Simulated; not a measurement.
# C2H6, PBE: a self-consistent calculation at fixed positions

Program: an electronic-structure code (development build), plane waves with its own PAW datasets. The system is an isolated atom, molecule or cluster in a periodic box.

## Input

Lengths are in Å, energies in eV and positions fractional. Keys for the starting density, mixing and convergence are left out.

```yaml
crystal:
  lattice:
    - [9.900373, 0.0, 0.0]
    - [0.0, 9.791901, 0.0]
    - [0.0, 0.0, 10.04668]
  atoms:
    - { symbol: C, position: [0.537891226, 0.514983561, 0.446518534] }
    - { symbol: C, position: [0.451697814, 0.466971851, 0.552298677] }
    - { symbol: H, position: [0.528426989, 0.528934057, 0.360116973] }
    - { symbol: H, position: [0.634561231, 0.461644847, 0.468982647] }
    - { symbol: H, position: [0.568454578, 0.63051301, 0.50255193] }
    - { symbol: H, position: [0.39969035, 0.36948699, 0.50281248] }
    - { symbol: H, position: [0.481050143, 0.415241997, 0.639883027] }
    - { symbol: H, position: [0.365438769, 0.537948006, 0.56519671] }
kpoints:
  mp_grid: { grid: [1, 1, 1], shift: [0.0, 0.0, 0.0] }
magnetization:
  spin_polarized: false
scf:
  occupations: { method: fermi_dirac }
  lower_state_search: "off"
hamiltonian:
  pseudopotentials: { kind: paw }
  xc: pbe
basis:
  ecutwfc: 420
```

## Result

- Free energy: -596.2068 eV per cell, -74.5258 eV per atom (its zero depends on the PAW datasets)
- Energy extrapolated to zero smearing: -596.2068 eV per cell
- Valence electrons: 14
- k-points at the start of the run: 1
- Spin: not polarised

Electrons near each atom are the smooth valence density's integral over a sphere (radii in Å: C 1.06, H 0.66). The spheres may overlap, only waves up to 11 Å⁻¹ are summed, and the values aren't ionic charges.

| Atom | Electrons |
|---|---|
| C 1 | 4.76 |
| C 2 | 4.67 |
| H 3 | 1.18 |
| H 4 | 0.86 |
| H 5 | 0.69 |
| H 6 | 0.78 |
| H 7 | 0.91 |
| H 8 | 0.86 |

Long-wave Fourier components of the smooth valence density, as its integral over the cell times exp(-iG·r), in electrons:

| h k l | d, Å | Re | Im |
|---|---|---|---|
| 0 0 1 | 10.047 | -12.2 | 0.20 |
| 1 0 0 | 9.900 | -12.1 | -0.35 |
| 0 1 0 | 9.792 | -12.4 | -0.72 |
| 1 0 1 | 7.052 | 11.8 | 0.19 |
| 1 0 -1 | 7.052 | 9.26 | 0.40 |
| 0 1 1 | 7.012 | 11.5 | 0.50 |
| 0 1 -1 | 7.012 | 10.1 | 0.67 |
| 1 1 0 | 6.962 | 10.0 | 0.85 |
| 1 -1 0 | 6.962 | 11.6 | -0.34 |
| 1 1 1 | 5.722 | -10.5 | -0.72 |
| 1 1 -1 | 5.722 | -6.78 | -0.64 |
| 1 -1 1 | 5.722 | -10.6 | 0.30 |
| 1 -1 -1 | 5.722 | -9.61 | 0.20 |
| 0 0 2 | 5.023 | 8.03 | -0.27 |

This state isn't known to be the ground state.
